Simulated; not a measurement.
# Mn2F4, PBE: a self-consistent calculation at fixed positions

Program: an electronic-structure code (development build), plane waves with its own PAW datasets. The cell is disordered. It was generated, and needn't be a real material.

## Input

Lengths are in Å, energies in eV and positions fractional. Keys for the starting density, mixing and convergence are left out.

```yaml
crystal:
  lattice:
    - [3.682619, -0.39598, -0.154719]
    - [0.883282, 4.79867, 0.585351]
    - [0.083807, 0.392921, 4.452794]
  atoms:
    - { symbol: Mn, position: [0.879812, 0.608653, 0.24385] }
    - { symbol: Mn, position: [0.424206, 0.064955, 0.462397] }
    - { symbol: F, position: [0.073301, 0.346518, 0.755618] }
    - { symbol: F, position: [0.270182, 0.947828, 0.981235] }
    - { symbol: F, position: [0.891052, 0.152645, 0.103571] }
    - { symbol: F, position: [0.389053, 0.602665, 0.83294] }
kpoints:
  mp_grid: { grid: [5, 4, 4], shift: [0.0, 0.0, 0.5] }
magnetization:
  spin_polarized: false
scf:
  occupations: { method: fermi_dirac }
  lower_state_search: "off"
hamiltonian:
  pseudopotentials: { kind: paw }
  xc: pbe
basis:
  ecutwfc: 420
```

## Result

- Free energy: -11016.4543 eV per cell, -1836.0757 eV per atom (its zero depends on the PAW datasets)
- Energy extrapolated to zero smearing: -11016.1264 eV per cell
- Valence electrons: 58
- k-points at the start of the run: 40
- Spin: not polarised

Electrons near each atom are the smooth valence density's integral over a sphere (radii in Å: Mn 1.40, F 0.96). The spheres may overlap, only waves up to 11 Å⁻¹ are summed, and the values aren't ionic charges.

| Atom | Electrons |
|---|---|
| Mn 1 | 13.59 |
| Mn 2 | 13.64 |
| F 3 | 6.58 |
| F 4 | 6.63 |
| F 5 | 6.60 |
| F 6 | 6.57 |

Long-wave Fourier components of the smooth valence density, as its integral over the cell times exp(-iG·r), in electrons:

| h k l | d, Å | Re | Im |
|---|---|---|---|
| 0 1 0 | 4.792 | 2.67 | -1.60 |
| 0 0 1 | 4.368 | 3.03 | -6.44 |
| 1 0 0 | 3.694 | 2.65 | -5.96 |
| 0 1 1 | 3.632 | 0.04 | 1.72 |
| 1 1 0 | 3.042 | -13.6 | -10.7 |
| 0 1 -1 | 2.935 | -8.29 | 6.25 |
| 1 0 -1 | 2.890 | -4.16 | 6.95 |
| 1 -1 0 | 2.822 | -9.87 | -6.69 |
| 1 0 1 | 2.756 | 22.7 | -6.00 |
| 1 1 1 | 2.615 | 17.1 | 3.60 |
| 1 -1 -1 | 2.565 | 20.1 | 5.77 |
| 0 2 0 | 2.396 | 9.63 | -16.7 |
| 1 1 -1 | 2.393 | 13.9 | -13.2 |
| 0 2 1 | 2.317 | -16.0 | 0.82 |

This state isn't known to be the ground state.
